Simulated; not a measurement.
# Sr2SbMnO6, a composed functional: a self-consistent calculation at fixed positions

Program: an electronic-structure code (development build), plane waves with its own PAW datasets. The cell is strained, with displaced atoms. It was generated, and needn't be a real material.

## Input

Lengths are in Å, energies in eV and positions fractional. Keys for the starting density, mixing and convergence are left out.

```yaml
crystal:
  lattice:
    - [0.024792, 5.281515, 0.026923]
    - [5.541042, 0.024792, -0.051982]
    - [2.820727, 2.63357, -3.777308]
  atoms:
    - { symbol: Sr, position: [0.258951, 0.77159, 0.4822] }
    - { symbol: Sr, position: [0.762186, 0.261893, 0.484904] }
    - { symbol: Sb, position: [0.004165, 0.001875, 0.998161] }
    - { symbol: Mn, position: [0.495739, 0.497545, 0.000173] }
    - { symbol: O, position: [0.761111, 0.765565, 0.465062] }
    - { symbol: O, position: [0.232596, 0.232278, 0.541301] }
    - { symbol: O, position: [0.265928, 0.264611, 0.95342] }
    - { symbol: O, position: [0.26654, 0.780631, 0.956905] }
    - { symbol: O, position: [0.783141, 0.785584, 0.94916] }
    - { symbol: O, position: [0.77895, 0.263706, 0.955779] }
kpoints:
  mp_grid: { grid: [4, 4, 5], shift: [0.0, 0.5, 0.0] }
magnetization:
  spin_polarized: false
scf:
  occupations: { method: methfessel_paxton, width: 0.143 }
  lower_state_search: "off"
hamiltonian:
  pseudopotentials: { kind: paw }
  xc: { exchange: { rpw86: 0.49, rpbe: 0.51 }, correlation: lda }
basis:
  ecutwfc: 420
```

## Result

- Free energy: -21203.1068 eV per cell, -2120.3107 eV per atom (its zero depends on the PAW datasets)
- Energy extrapolated to zero smearing: -21203.1053 eV per cell
- Valence electrons: 86
- k-points at the start of the run: 40
- Spin: not polarised

Electrons near each atom are the smooth valence density's integral over a sphere (radii in Å: Sr 1.40, Sb 1.40, Mn 1.40, O 0.95). The spheres may overlap, only waves up to 11 Å⁻¹ are summed, and the values aren't ionic charges.

| Atom | Electrons |
|---|---|
| Sr 1 | 8.14 |
| Sr 2 | 8.14 |
| Sb 3 | 15.85 |
| Mn 4 | 15.13 |
| O 5 | 5.97 |
| O 6 | 6.01 |
| O 7 | 5.92 |
| O 8 | 5.92 |
| O 9 | 5.89 |
| O 10 | 5.91 |

Long-wave Fourier components of the smooth valence density, as the integral over the cell of the density times exp(-iG·r), in electrons:

| h k l | d, Å | Re | Im |
|---|---|---|---|
| 0 1 1 | 4.504 | 1.18 | 0.00 |
| 0 1 0 | 4.421 | 1.62 | -0.56 |
| 1 0 0 | 4.345 | 0.89 | -0.75 |
| 1 0 1 | 4.302 | 0.95 | -0.33 |
| 1 1 1 | 3.841 | 20.4 | 1.08 |
| 1 -1 0 | 3.805 | 20.3 | -0.27 |
| 0 0 1 | 3.764 | 19.7 | 4.95 |
| 0 2 1 | 2.770 | 17.8 | -0.65 |
| 1 -1 -1 | 2.704 | 17.5 | -1.07 |
| 1 1 2 | 2.696 | 17.7 | 0.36 |
| 1 1 0 | 2.680 | 17.3 | -1.23 |
| 1 -1 1 | 2.648 | 17.0 | 1.54 |
| 2 0 1 | 2.641 | 16.9 | 0.23 |
| 1 2 2 | 2.349 | -0.67 | -0.80 |

This state isn't known to be the ground state. Spin polarisation was switched off, and a magnetic state may lie much lower.
